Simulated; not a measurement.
# SePb2, PBE: a self-consistent calculation at fixed positions

Program: an electronic-structure code (development build), plane waves with its own PAW datasets. The cell is a known structure type with other elements put in, at an estimated volume. It was generated, and needn't be a real material.

## Input

Lengths are in Å, energies in eV and positions fractional. Keys for the starting density, mixing and convergence are left out.

```yaml
crystal:
  lattice:
    - [0.0, 3.675275, 3.675275]
    - [3.675275, 0.0, 3.675275]
    - [3.675275, 3.675275, 0.0]
  atoms:
    - { symbol: Se, position: [0.0, 0.0, 0.0] }
    - { symbol: Pb, position: [0.25, 0.25, 0.25] }
    - { symbol: Pb, position: [0.75, 0.75, 0.75] }
kpoints:
  mp_grid: { grid: [4, 4, 4], shift: [0.0, 0.0, 0.0] }
magnetization:
  spin_polarized: false
scf:
  occupations: { method: fermi_dirac, width: 0.0296 }
  lower_state_search: "off"
hamiltonian:
  pseudopotentials: { kind: paw }
  xc: pbe
basis:
  ecutwfc: 420
```

## Result

- Free energy: -29281.8694 eV per cell, -9760.6231 eV per atom (its zero depends on the PAW datasets)
- Energy extrapolated to zero smearing: -29281.8649 eV per cell
- Valence electrons: 44
- k-points at the start of the run: 8
- Spin: not polarised

Electrons near each atom are the smooth valence density's integral over a sphere (radii in Å: Se 1.40, Pb 1.40). The spheres may overlap, only waves up to 11 Å⁻¹ are summed, and the values aren't ionic charges.

| Atom | Electrons |
|---|---|
| Se 1 | 14.83 |
| Pb 2 | 11.88 |
| Pb 3 | 11.88 |

Long-wave Fourier components of the smooth valence density, as its integral over the cell times exp(-iG·r), in electrons:

| h k l | d, Å | Re | Im |
|---|---|---|---|
| 0 1 0 | 4.244 | 13.0 | 0.00 |
| 1 0 0 | 4.244 | 13.0 | 0.00 |
| 1 1 1 | 4.244 | 13.0 | 0.00 |
| 0 0 1 | 4.244 | 13.0 | 0.00 |
| 0 1 1 | 3.675 | -5.65 | 0.00 |
| 1 0 1 | 3.675 | -5.65 | 0.00 |
| 1 1 0 | 3.675 | -5.65 | 0.00 |
| 0 1 -1 | 2.599 | 22.4 | 0.00 |
| 1 0 -1 | 2.599 | 22.4 | 0.00 |
| 1 1 2 | 2.599 | 22.4 | 0.00 |
| 1 2 1 | 2.599 | 22.4 | 0.00 |
| 1 -1 0 | 2.599 | 22.4 | 0.00 |
| 2 1 1 | 2.599 | 22.4 | 0.00 |
| 0 2 1 | 2.216 | 8.51 | 0.00 |

This state isn't known to be the ground state.
